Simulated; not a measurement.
# Sn2Zr6, r2SCANh: a self-consistent calculation at fixed positions

Program: an electronic-structure code (development build), plane waves with its own PAW datasets. The cell is a known structure type with other elements put in, at an estimated volume, with no exact symmetry. It was generated, and needn't be a real material.

## Input

Lengths are in Å, energies in eV and positions fractional. Keys for the starting density, mixing and convergence are left out.

```yaml
crystal:
  lattice:
    - [5.66860954, 0.00148124, 0.00277783]
    - [0.00148124, 5.66507494, -0.00061046]
    - [0.00277783, -0.00061046, 5.67108971]
  atoms:
    - { symbol: Sn, position: [0.976629, 0.963722, 0.026305] }
    - { symbol: Sn, position: [0.51043, 0.477342, 0.529286] }
    - { symbol: Zr, position: [0.269315, 0.022774, 0.503394] }
    - { symbol: Zr, position: [0.48801, 0.765273, 0.004613] }
    - { symbol: Zr, position: [0.74396, 0.02107, 0.433295] }
    - { symbol: Zr, position: [0.51211, 0.261801, 0.992744] }
    - { symbol: Zr, position: [0.008491, 0.487431, 0.739324] }
    - { symbol: Zr, position: [0.983326, 0.529375, 0.236925] }
kpoints:
  mp_grid: { grid: [2, 2, 2], shift: [0, 0, 0] }
magnetization:
  spin_polarized: false
scf:
  occupations: { method: fermi_dirac, width: 0.0154 }
hamiltonian:
  pseudopotentials: { kind: paw }
  xc: r2scanh
basis:
  ecutwfc: 500
```

## Result

The hybrid ran on the mesh above. Its free energy and density were then corrected to a 3×3×3 mesh, by adding the change that an r2SCAN run showed between the two meshes.

- Free energy: -37247.0634 eV per cell, -4655.8829 eV per atom (its zero depends on the PAW datasets)
- Valence electrons: 100
- k-points at the start of the run: 8
- Spin: not polarised

Electrons near each atom are the smooth valence density's integral over a sphere (radii in Å: Sn 1.40, Zr 1.40). The spheres may overlap, only waves up to 11 Å⁻¹ are summed, and the values aren't ionic charges.

| Atom | Electrons |
|---|---|
| Sn 1 | 12.53 |
| Sn 2 | 12.48 |
| Zr 3 | 10.04 |
| Zr 4 | 10.06 |
| Zr 5 | 10.16 |
| Zr 6 | 10.07 |
| Zr 7 | 10.01 |
| Zr 8 | 10.09 |

Long-wave Fourier components of the smooth valence density, as its integral over the cell times exp(-iG·r), in electrons:

| h k l | d, Å | Re | Im |
|---|---|---|---|
| 0 0 1 | 5.671 | 1.03 | -3.38 |
| 1 0 0 | 5.669 | -1.64 | 3.09 |
| 0 1 0 | 5.665 | 0.06 | -0.67 |
| 1 0 1 | 4.011 | 10.2 | -2.00 |
| 0 1 -1 | 4.008 | 1.81 | 12.6 |
| 1 1 0 | 4.008 | 3.47 | 5.14 |
| 0 1 1 | 4.008 | 7.60 | -0.73 |
| 1 0 -1 | 4.007 | 0.70 | 5.08 |
| 1 -1 0 | 4.006 | 2.11 | -4.39 |
| 1 1 1 | 3.274 | 4.67 | 2.89 |
| 1 -1 1 | 3.273 | 0.58 | 1.84 |
| 1 1 -1 | 3.272 | -2.06 | 2.87 |
| 1 -1 -1 | 3.271 | -0.97 | 1.02 |
| 0 0 2 | 2.836 | 24.0 | -2.82 |

This state isn't known to be the ground state.
